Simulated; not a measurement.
# Co4C2, RPBE: a self-consistent calculation at fixed positions

Program: an electronic-structure code (development build), plane waves with its own PAW datasets. The cell is strained, with displaced atoms. It was generated, and needn't be a real material.

## Input

Lengths are in Å, energies in eV and positions fractional. Keys for the starting density, mixing and convergence are left out.

```yaml
crystal:
  lattice:
    - [3.056761, -0.072533, -0.000174]
    - [-0.111333, 4.475206, 0.061389]
    - [-0.000262, 0.060342, 4.305373]
  atoms:
    - { symbol: Co, position: [0.932072, 0.377908, 0.258083] }
    - { symbol: Co, position: [0.481062, 0.149013, 0.767504] }
    - { symbol: Co, position: [0.927442, 0.662504, 0.739808] }
    - { symbol: Co, position: [0.485045, 0.823835, 0.26149] }
    - { symbol: C, position: [0.974506, 0.012811, 0.044498] }
    - { symbol: C, position: [0.518924, 0.458579, 0.485145] }
kpoints:
  mp_grid: { grid: [6, 4, 4], shift: [0.5, 0.5, 0.5] }
magnetization:
  spin_polarized: false
scf:
  occupations: { method: fermi_dirac, width: 0.0189 }
  lower_state_search: "off"
hamiltonian:
  pseudopotentials: { kind: paw }
  xc: rpbe
basis:
  ecutwfc: 420
```

## Result

- Free energy: -21026.4047 eV per cell, -3504.4008 eV per atom (its zero depends on the PAW datasets)
- Energy extrapolated to zero smearing: -21026.4007 eV per cell
- Valence electrons: 76
- k-points at the start of the run: 48
- Spin: not polarised

Electrons near each atom are the smooth valence density's integral over a sphere (radii in Å: Co 1.39, C 1.06). The spheres may overlap, only waves up to 11 Å⁻¹ are summed, and the values aren't ionic charges.

| Atom | Electrons |
|---|---|
| Co 1 | 17.78 |
| Co 2 | 17.31 |
| Co 3 | 17.07 |
| Co 4 | 17.42 |
| C 5 | 3.91 |
| C 6 | 4.40 |

Long-wave Fourier components of the smooth valence density, as its integral over the cell times exp(-iG·r), in electrons:

| h k l | d, Å | Re | Im |
|---|---|---|---|
| 0 1 0 | 4.470 | -2.88 | 2.60 |
| 0 0 1 | 4.304 | -1.24 | -1.18 |
| 0 1 1 | 3.144 | 7.76 | 2.17 |
| 0 1 -1 | 3.058 | 4.02 | -5.65 |
| 1 0 0 | 3.054 | -2.35 | 8.91 |
| 1 -1 0 | 2.581 | -20.1 | -8.18 |
| 1 0 1 | 2.492 | 2.03 | -1.02 |
| 1 0 -1 | 2.490 | 1.82 | -0.17 |
| 1 1 0 | 2.466 | -21.7 | -6.37 |
| 0 2 0 | 2.235 | -10.9 | 0.03 |
| 1 -1 -1 | 2.228 | -31.3 | -8.94 |
| 1 -1 1 | 2.199 | 31.8 | 8.43 |
| 1 1 1 | 2.155 | -31.5 | -7.07 |
| 0 0 2 | 2.152 | -37.6 | 2.94 |

This state isn't known to be the ground state.
